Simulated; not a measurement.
# AsNa, PBE: a self-consistent calculation at fixed positions

Program: an electronic-structure code (development build), plane waves with its own PAW datasets. The cell is a known structure type with other elements put in, then strained and with its atoms displaced. It was generated, and needn't be a real material.

## Input

Lengths are in Å, energies in eV and positions fractional. Keys for the starting density, mixing and convergence are left out.

```yaml
crystal:
  lattice:
    - [0.007111, 2.855361, 2.843084]
    - [2.803269, 0.083697, 2.766498]
    - [2.868106, 2.843612, 0.018861]
  atoms:
    - { symbol: As, position: [0.966406, 0.045602, 0.023644] }
    - { symbol: Na, position: [0.628596, 0.356829, 0.526543] }
kpoints:
  mp_grid: { grid: [6, 6, 6], shift: [0.5, 0.5, 0.5] }
magnetization:
  spin_polarized: false
scf:
  occupations: { method: fermi_dirac }
  lower_state_search: "off"
hamiltonian:
  pseudopotentials: { kind: paw }
  xc: pbe
basis:
  ecutwfc: 420
```

## Result

- Free energy: -6340.9903 eV per cell, -3170.4952 eV per atom (its zero depends on the PAW datasets)
- Energy extrapolated to zero smearing: -6340.9536 eV per cell
- Valence electrons: 24
- k-points at the start of the run: 108
- Spin: not polarised

Electrons near each atom are the smooth valence density's integral over a sphere (radii in Å: As 1.40, Na 1.40). The spheres may overlap, only waves up to 11 Å⁻¹ are summed, and the values aren't ionic charges.

| Atom | Electrons |
|---|---|
| As 1 | 13.79 |
| Na 2 | 8.65 |

Long-wave Fourier components of the smooth valence density, as the integral over the cell of the density times exp(-iG·r), in electrons:

| h k l | d, Å | Re | Im |
|---|---|---|---|
| 1 1 1 | 3.288 | 3.46 | -1.83 |
| 1 0 0 | 3.278 | 5.60 | 7.20 |
| 0 0 1 | 3.258 | 3.65 | -0.42 |
| 0 1 0 | 3.160 | 5.73 | -8.26 |
| 0 1 1 | 2.831 | 13.5 | 0.26 |
| 1 0 1 | 2.806 | 13.1 | -4.71 |
| 1 1 0 | 2.794 | 15.9 | -0.13 |
| 1 1 2 | 2.019 | 11.9 | -3.89 |
| 2 1 1 | 2.015 | 10.6 | -4.22 |
| 1 0 -1 | 2.010 | 11.0 | -0.66 |
| 1 2 1 | 1.968 | 9.71 | 0.41 |
| 1 -1 0 | 1.967 | 5.48 | -1.82 |
| 0 1 -1 | 1.946 | 9.42 | 3.60 |
| 0 1 2 | 1.721 | 1.08 | -5.82 |

This state isn't known to be the ground state.
